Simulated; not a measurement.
# Y4Au2P4O2, a composed functional: a self-consistent calculation at fixed positions

Program: an electronic-structure code (development build), plane waves with its own PAW datasets. The cell is a slab in vacuum. It was generated, and needn't be a real material.

## Input

Lengths are in Å, energies in eV and positions fractional. Keys for the starting density, mixing and convergence are left out.

```yaml
crystal:
  lattice:
    - [7.81662, 0.0, 0.0]
    - [-1.762826, 7.847702, 0.0]
    - [0.0, 0.0, 20.60662289]
  atoms:
    - { symbol: "Y", position: [0.882227, 0.741913, 0.49218257] }
    - { symbol: "Y", position: [0.030158, 0.328362, 0.44243251] }
    - { symbol: "Y", position: [0.530182, 0.320305, 0.4908364] }
    - { symbol: "Y", position: [0.352318, 0.744965, 0.42297365] }
    - { symbol: Au, position: [0.558362, 0.945313, 0.53343977] }
    - { symbol: Au, position: [0.202952, 0.24337, 0.58751126] }
    - { symbol: P, position: [0.188154, 0.014197, 0.50406028] }
    - { symbol: P, position: [0.712922, 0.054795, 0.43437103] }
    - { symbol: P, position: [0.54943, 0.667478, 0.57776395] }
    - { symbol: P, position: [0.25558, 0.540916, 0.55714545] }
    - { symbol: O, position: [0.813034, 0.471075, 0.51788652] }
    - { symbol: O, position: [0.057865, 0.65174, 0.41248875] }
kpoints:
  mp_grid: { grid: [3, 3, 1], shift: [0.5, 0.0, 0.0] }
magnetization:
  spin_polarized: false
scf:
  occupations: { method: fermi_dirac }
  lower_state_search: "off"
hamiltonian:
  pseudopotentials: { kind: paw }
  xc:
    exchange: { pbe: { weight: 1.0, kappa: 0.713, mu: 0.1708 } }
    correlation: pbesol
efield:
  axis: 3
  dipole_correction: true
  amplitude: 0.241
basis:
  ecutwfc: 420
```

## Result

- Free energy: -45593.9884 eV per cell, -3799.4990 eV per atom (its zero depends on the PAW datasets)
- Energy extrapolated to zero smearing: -45593.8593 eV per cell
- Valence electrons: 114
- k-points at the start of the run: 5
- Spin: not polarised

Electrons near each atom are the smooth valence density's integral over a sphere (radii in Å: Y 1.40, Au 1.40, P 1.39, O 0.95). The spheres may overlap, only waves up to 11 Å⁻¹ are summed, and the values aren't ionic charges.

| Atom | Electrons |
|---|---|
| Y 1 | 8.78 |
| Y 2 | 8.60 |
| Y 3 | 8.68 |
| Y 4 | 8.70 |
| Au 5 | 17.89 |
| Au 6 | 17.78 |
| P 7 | 4.30 |
| P 8 | 4.36 |
| P 9 | 4.37 |
| P 10 | 4.34 |
| O 11 | 5.55 |
| O 12 | 5.54 |

Long-wave Fourier components of the smooth valence density, as its integral over the cell times exp(-iG·r), in electrons:

| h k l | d, Å | Re | Im |
|---|---|---|---|
| 0 0 1 | 20.607 | -105 | 3.50 |
| 0 0 2 | 10.303 | 80.4 | -6.14 |
| 0 1 0 | 7.848 | 1.05 | -2.90 |
| 1 0 0 | 7.627 | -5.82 | -11.0 |
| 0 1 1 | 7.334 | 7.51 | 4.91 |
| 0 1 -1 | 7.334 | -10.7 | -0.75 |
| 1 0 1 | 7.152 | 11.0 | 2.27 |
| 1 0 -1 | 7.152 | 1.49 | 12.9 |
| 0 0 3 | 6.869 | -49.0 | 7.34 |
| 0 1 2 | 6.243 | -11.6 | -5.30 |
| 0 1 -2 | 6.243 | 17.6 | 5.42 |
| 1 -1 0 | 6.189 | -4.47 | 12.0 |
| 1 0 2 | 6.130 | -15.0 | 11.0 |
| 1 0 -2 | 6.130 | 0.06 | -8.56 |

This state isn't known to be the ground state.
